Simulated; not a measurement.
# F11Hf2V, a composed functional: a self-consistent calculation at fixed positions

Program: an electronic-structure code (development build), plane waves with its own PAW datasets. The cell is a crystal's, with a point defect. It was generated, and needn't be a real material.

## Input

Lengths are in Å, energies in eV and positions fractional. Keys for the starting density, mixing and convergence are left out.

```yaml
crystal:
  lattice:
    - [4.540001, 3.376172, -0.016393]
    - [4.547368, -3.386097, -0.004932]
    - [3.413051, 0.00807, -6.939559]
  atoms:
    - { symbol: F, position: [0.293056, 0.275579, 0.886013] }
    - { symbol: F, position: [0.719969, 0.748223, 0.113858] }
    - { symbol: Hf, position: [0.492433, 0.50239, 0.761555] }
    - { symbol: Hf, position: [0.486718, 0.530761, 0.231101] }
    - { symbol: V, position: [0.029296, 0.002208, 0.468031] }
    - { symbol: F, position: [0.474604, 0.499019, 0.511597] }
    - { symbol: F, position: [0.192008, 0.80626, 0.687555] }
    - { symbol: F, position: [0.19873, 0.770739, 0.314135] }
    - { symbol: F, position: [0.790739, 0.201917, 0.303154] }
    - { symbol: F, position: [0.785492, 0.205536, 0.706886] }
    - { symbol: F, position: [0.326294, 0.655141, 0.00357] }
    - { symbol: F, position: [0.684616, 0.302168, 0.014523] }
    - { symbol: F, position: [0.255313, 0.27297, 0.337167] }
    - { symbol: F, position: [0.743898, 0.732122, 0.636257] }
kpoints:
  mp_grid: { grid: [4, 4, 3], shift: [0.5, 0.0, 0.5] }
magnetization:
  spin_polarized: false
scf:
  occupations: { method: fermi_dirac }
  lower_state_search: "off"
hamiltonian:
  pseudopotentials: { kind: paw }
  xc:
    exchange: { pbe: { weight: 1.0, kappa: 0.936, mu: 0.1673 } }
    correlation: pbesol
total_charge: -2
basis:
  ecutwfc: 420
```

## Result

- Free energy: -43085.5784 eV per cell, -3077.5413 eV per atom (its zero depends on the PAW datasets)
- Energy extrapolated to zero smearing: -43085.3927 eV per cell
- Valence electrons: 144
- k-points at the start of the run: 24
- Spin: not polarised

Electrons near each atom are the smooth valence density's integral over a sphere (radii in Å: F 0.96, Hf 1.40, V 1.40). The spheres may overlap, only waves up to 11 Å⁻¹ are summed, and the values aren't ionic charges.

| Atom | Electrons |
|---|---|
| F 1 | 6.91 |
| F 2 | 6.82 |
| Hf 3 | 25.14 |
| Hf 4 | 25.00 |
| V 5 | 12.61 |
| F 6 | 6.83 |
| F 7 | 6.76 |
| F 8 | 6.88 |
| F 9 | 6.75 |
| F 10 | 6.75 |
| F 11 | 6.79 |
| F 12 | 6.72 |
| F 13 | 6.79 |
| F 14 | 6.78 |

Long-wave Fourier components of the smooth valence density, as its integral over the cell times exp(-iG·r), in electrons:

| h k l | d, Å | Re | Im |
|---|---|---|---|
| 0 0 1 | 6.931 | -7.14 | -3.03 |
| 0 1 0 | 5.212 | -40.8 | 3.65 |
| 1 0 0 | 5.194 | -41.1 | -5.03 |
| 1 0 1 | 4.878 | -21.1 | 0.47 |
| 0 1 1 | 4.876 | -14.2 | -4.01 |
| 1 1 1 | 4.486 | -13.2 | 1.51 |
| 1 1 0 | 4.072 | 69.4 | 2.14 |
| 0 1 -1 | 3.696 | -16.0 | -0.15 |
| 1 0 -1 | 3.683 | -13.5 | 5.15 |
| 1 1 2 | 3.520 | -33.0 | 1.70 |
| 0 0 2 | 3.466 | -30.8 | -0.20 |
| 1 -1 0 | 3.381 | 47.5 | 6.92 |
| 1 0 2 | 3.359 | 51.3 | 6.54 |
| 0 1 2 | 3.353 | 51.8 | 3.57 |

This state isn't known to be the ground state.
